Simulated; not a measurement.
# CP, r2SCAN: a self-consistent calculation at fixed positions

Program: an electronic-structure code (development build), plane waves with its own PAW datasets. The system is an isolated atom, molecule or cluster in a periodic box.

## Input

Lengths are in Å, energies in eV and positions fractional. Keys for the starting density, mixing and convergence are left out.

```yaml
crystal:
  lattice:
    - [9.973666, 0.0, 0.0]
    - [0.0, 9.973666, 0.0]
    - [0.0, 0.0, 9.973666]
  atoms:
    - { symbol: C, position: [0.5, 0.5, 0.41190393], spin: 0.5 }
    - { symbol: P, position: [0.5, 0.5, 0.58809607], spin: 0.5 }
kpoints:
  mp_grid: { grid: [1, 1, 1], shift: [0.0, 0.0, 0.0] }
magnetization:
  spin_polarized: true
scf:
  occupations: { method: fermi_dirac }
hamiltonian:
  pseudopotentials: { kind: paw }
  xc: r2scan
basis:
  ecutwfc: 500
```

## Result

- Free energy: -1004.5422 eV per cell, -502.2711 eV per atom (its zero depends on the PAW datasets)
- Energy extrapolated to zero smearing: -1004.5418 eV per cell
- Valence electrons: 9
- k-points at the start of the run: 1
- Spin: collinear
- Total spin moment of the cell: about 1.0 μB

Electrons near each atom are the smooth valence density's integral over a sphere (radii in Å: C 1.06, P 1.39). The spheres may overlap, only waves up to 11 Å⁻¹ are summed, and the values aren't ionic charges. The spin moments are the program's own, from other spheres that don't overlap.

| Atom | Electrons | Spin moment, μB |
|---|---|---|
| C 1 | 3.30 | 0.80 |
| P 2 | 4.35 | -0.08 |

Long-wave Fourier components of the smooth valence density, as its integral over the cell times exp(-iG·r), in electrons:

| h k l | d, Å | Re | Im |
|---|---|---|---|
| 0 0 1 | 9.974 | -7.16 | 0.31 |
| 0 1 0 | 9.974 | -8.27 | 0.00 |
| 1 0 0 | 9.974 | -8.27 | 0.00 |
| 0 1 1 | 7.052 | 6.58 | -0.21 |
| 0 1 -1 | 7.052 | 6.58 | 0.21 |
| 1 0 1 | 7.052 | 6.58 | -0.21 |
| 1 0 -1 | 7.052 | 6.58 | 0.21 |
| 1 1 0 | 7.052 | 7.62 | 0.00 |
| 1 -1 0 | 7.052 | 7.62 | 0.00 |
| 1 1 1 | 5.758 | -6.07 | 0.13 |
| 1 1 -1 | 5.758 | -6.07 | -0.13 |
| 1 -1 1 | 5.758 | -6.07 | 0.13 |
| 1 -1 -1 | 5.758 | -6.07 | -0.13 |
| 0 0 2 | 4.987 | 3.19 | -0.08 |

This state isn't known to be the ground state.
